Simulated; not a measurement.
# CoS4Mo2, PBE with spin-orbit coupling: a self-consistent calculation at fixed positions

Program: an electronic-structure code (development build), plane waves with its own PAW datasets. The cell is strained, with displaced atoms. It was generated, and needn't be a real material.

## Input

Lengths are in Å, energies in eV and positions fractional. Keys for the starting density, mixing and convergence are left out.

```yaml
crystal:
  lattice:
    - [0.061674, 3.312496, -0.081839]
    - [3.633676, -1.715631, 5.153573]
    - [2.780242, 0.18257, -5.078799]
  atoms:
    - { symbol: Co, position: [0.004163, 0.004557, 0.002857] }
    - { symbol: S, position: [0.360339, 0.712189, 0.023266] }
    - { symbol: S, position: [0.638263, 0.283003, 0.993031] }
    - { symbol: S, position: [0.099532, 0.203353, 0.429402] }
    - { symbol: S, position: [0.890184, 0.787857, 0.563123] }
    - { symbol: Mo, position: [0.241398, 0.520782, 0.317835] }
    - { symbol: Mo, position: [0.743758, 0.488343, 0.693148] }
kpoints:
  mp_grid: { grid: [6, 3, 4], shift: [0.0, 0.5, 0.0] }
magnetization:
  noncollinear: true
  spin_orbit: true
scf:
  occupations: { method: fermi_dirac }
hamiltonian:
  pseudopotentials: { kind: paw_fr }
  xc: pbe
basis:
  ecutwfc: 420
```

## Result

- Free energy: -18652.8676 eV per cell, -2664.6954 eV per atom (its zero depends on the PAW datasets)
- Energy extrapolated to zero smearing: -18652.7889 eV per cell
- Valence electrons: 69
- k-points at the start of the run: 38
- Spin: spinor wavefunctions, with every site's spin moment under 0.01 μB

Electrons near each atom are the smooth valence density's integral over a sphere (radii in Å: Co 1.39, S 1.32, Mo 1.40). The spheres may overlap, only waves up to 11 Å⁻¹ are summed, and the values aren't ionic charges.

| Atom | Electrons |
|---|---|
| Co 1 | 16.81 |
| S 2 | 5.54 |
| S 3 | 5.53 |
| S 4 | 5.63 |
| S 5 | 5.73 |
| Mo 6 | 13.07 |
| Mo 7 | 12.96 |

Long-wave Fourier components of the smooth valence density, as its integral over the cell times exp(-iG·r), in electrons:

| h k l | d, Å | Re | Im |
|---|---|---|---|
| 0 1 0 | 5.669 | -7.22 | 0.25 |
| 0 0 1 | 5.212 | 7.29 | -0.63 |
| 0 1 -1 | 5.088 | 20.1 | -0.31 |
| 0 1 1 | 3.207 | 16.4 | -1.26 |
| 1 0 0 | 3.183 | 13.9 | -0.21 |
| 1 -1 0 | 3.167 | 12.2 | -0.03 |
| 0 2 -1 | 3.121 | 10.5 | -0.64 |
| 1 -1 1 | 2.950 | 22.0 | 0.51 |
| 0 1 -2 | 2.890 | 19.1 | 0.39 |
| 0 2 0 | 2.835 | 18.1 | -1.91 |
| 1 0 -1 | 2.797 | 20.5 | 0.80 |
| 1 0 1 | 2.642 | -7.51 | -0.77 |
| 0 0 2 | 2.606 | 8.94 | -0.06 |
| 1 -2 1 | 2.593 | 5.32 | -1.04 |

A later search on this cell and these settings reached a state 9.1 meV per atom lower, so the state above isn't the ground state.
